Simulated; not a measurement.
# MnO2Ni, r2SCAN0: a self-consistent calculation at fixed positions

Program: an electronic-structure code (development build), plane waves with its own PAW datasets. The cell is a known structure type with other elements put in, at an estimated volume. It was generated, and needn't be a real material.

## Input

Lengths are in Å, energies in eV and positions fractional. Keys for the starting density, mixing and convergence are left out.

```yaml
crystal:
  lattice:
    - [0.0, -1.45467798, 2.41854409]
    - [0.68516756, -1.28320277, -2.41854409]
    - [5.12758806, 1.28320277, 2.41854409]
  atoms:
    - { symbol: Mn, position: [0.5, 0.5, 0.5], spin: 4.5 }
    - { symbol: O, position: [0.88, 0.12, 0.36] }
    - { symbol: O, position: [0.12, 0.88, 0.64] }
    - { symbol: Ni, position: [0.0, 0.0, 0.0], spin: -2.0 }
kpoints:
  mp_grid: { grid: [7, 7, 3], shift: [0, 0, 0] }
magnetization:
  spin_polarized: true
scf:
  occupations: { method: cold, width: 0.0287 }
hamiltonian:
  pseudopotentials: { kind: paw }
  xc: r2scan0
basis:
  ecutwfc: 500
```

## Result

- Free energy: -10880.3034 eV per cell, -2720.0758 eV per atom (its zero depends on the PAW datasets)
- Energy extrapolated to zero smearing: -10880.3034 eV per cell
- Valence electrons: 45
- k-points at the start of the run: 44
- Spin: collinear
- Total spin moment of the cell: about 1.8 μB

Electrons near each atom are the smooth valence density's integral over a sphere (radii in Å: Mn 1.40, O 0.95, Ni 1.38). The spheres may overlap, only waves up to 11 Å⁻¹ are summed, and the values aren't ionic charges. The spin moments are the program's own, from other spheres that don't overlap.

| Atom | Electrons | Spin moment, μB |
|---|---|---|
| Mn 1 | 17.22 | 1.98 |
| O 2 | 6.01 | 0.06 |
| O 3 | 6.01 | 0.06 |
| Ni 4 | 17.45 | -0.87 |

Long-wave Fourier components of the smooth valence density, as its integral over the cell times exp(-iG·r), in electrons:

| h k l | d, Å | Re | Im |
|---|---|---|---|
| 0 0 1 | 5.580 | -3.72 | 0.00 |
| 0 0 2 | 2.790 | 21.4 | 0.00 |
| 1 0 0 | 2.418 | 8.75 | 0.00 |
| 1 -1 1 | 2.418 | 8.75 | 0.00 |
| 0 1 0 | 2.418 | 8.75 | 0.00 |
| 1 -1 0 | 2.346 | 21.0 | 0.00 |
| 0 1 -1 | 2.346 | 21.0 | 0.00 |
| 1 0 1 | 2.346 | 21.0 | 0.00 |
| 0 1 1 | 2.111 | 12.3 | 0.00 |
| 1 0 -1 | 2.111 | 12.3 | 0.00 |
| 1 -1 2 | 2.111 | 12.3 | 0.00 |
| 1 0 2 | 1.974 | -1.76 | 0.00 |
| 0 1 -2 | 1.974 | -1.76 | 0.00 |
| 1 -1 -1 | 1.974 | -1.76 | 0.00 |

This state isn't known to be the ground state.
